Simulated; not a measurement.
# Na2Ti2O6, r2SCAN +U: a self-consistent calculation at fixed positions

Program: an electronic-structure code (development build), plane waves with its own PAW datasets. The cell is a known structure type with other elements put in, at an estimated volume. It was generated, and needn't be a real material.

## Input

Lengths are in Å, energies in eV and positions fractional. Keys for the starting density, mixing and convergence are left out.

```yaml
crystal:
  lattice:
    - [7.47278155, 0.0, 0.0]
    - [0.0, 3.73639077, 0.0]
    - [0.0, 0.0, 3.81107326]
  atoms:
    - { symbol: Na, position: [0.0, 0.0, 0.0] }
    - { symbol: Na, position: [0.5, 0.0, 0.0] }
    - { symbol: Ti, position: [0.25, 0.5, 0.523] }
    - { symbol: Ti, position: [0.75, 0.5, 0.523] }
    - { symbol: O, position: [0.25, 0.5, 0.066] }
    - { symbol: O, position: [0.75, 0.5, 0.066] }
    - { symbol: O, position: [0.25, 0.0, 0.567] }
    - { symbol: O, position: [0.75, 0.0, 0.567] }
    - { symbol: O, position: [0.0, 0.5, 0.567] }
    - { symbol: O, position: [0.5, 0.5, 0.567] }
kpoints:
  mp_grid: { grid: [3, 5, 5], shift: [0.0, 0.5, 0.5] }
magnetization:
  spin_polarized: true
scf:
  occupations: { method: cold, width: 0.2114 }
hamiltonian:
  pseudopotentials: { kind: paw }
  xc: r2scan
  hubbard:
    projectors: all-electron-ortho-atomic
    sites: [{ species: Ti, l: d, u_eff: 6.36 }]
basis:
  ecutwfc: 500
```

## Result

- Free energy: -11394.8071 eV per cell, -1139.4807 eV per atom (its zero depends on the PAW datasets)
- Energy extrapolated to zero smearing: -11394.8238 eV per cell
- Valence electrons: 78
- k-points at the start of the run: 18
- Spin: collinear
- Total spin moment of the cell: about 2.0 μB

Electrons near each atom are the smooth valence density's integral over a sphere (radii in Å: Na 1.40, Ti 1.40, O 0.95). The spheres may overlap, only waves up to 11 Å⁻¹ are summed, and the values aren't ionic charges. The spin moments are the program's own, from other spheres that don't overlap.

| Atom | Electrons | Spin moment, μB |
|---|---|---|
| Na 1 | 8.32 | 0.00 |
| Na 2 | 8.32 | 0.00 |
| Ti 3 | 12.75 | -0.07 |
| Ti 4 | 12.75 | -0.07 |
| O 5 | 5.78 | 0.30 |
| O 6 | 5.78 | 0.30 |
| O 7 | 5.77 | 0.36 |
| O 8 | 5.77 | 0.36 |
| O 9 | 5.78 | 0.34 |
| O 10 | 5.78 | 0.34 |

Long-wave Fourier components of the smooth valence density, as its integral over the cell times exp(-iG·r), in electrons:

| h k l | d, Å | Re | Im |
|---|---|---|---|
| 0 0 1 | 3.811 | -11.2 | 6.63 |
| 2 0 0 | 3.736 | -12.1 | 0.00 |
| 0 1 0 | 3.736 | -12.1 | 0.00 |
| 2 0 1 | 2.668 | 17.7 | 1.59 |
| 2 0 -1 | 2.668 | 17.7 | -1.59 |
| 0 1 1 | 2.668 | 17.7 | 1.59 |
| 0 1 -1 | 2.668 | 17.7 | -1.59 |
| 2 1 0 | 2.642 | 17.0 | 0.00 |
| 2 -1 0 | 2.642 | 17.0 | 0.00 |
| 2 1 1 | 2.171 | 19.5 | -6.80 |
| 2 1 -1 | 2.171 | 19.5 | 6.80 |
| 2 -1 1 | 2.171 | 19.5 | -6.80 |
| 2 -1 -1 | 2.171 | 19.5 | 6.80 |
| 0 0 2 | 1.905 | 30.2 | -15.3 |

This state isn't known to be the ground state.
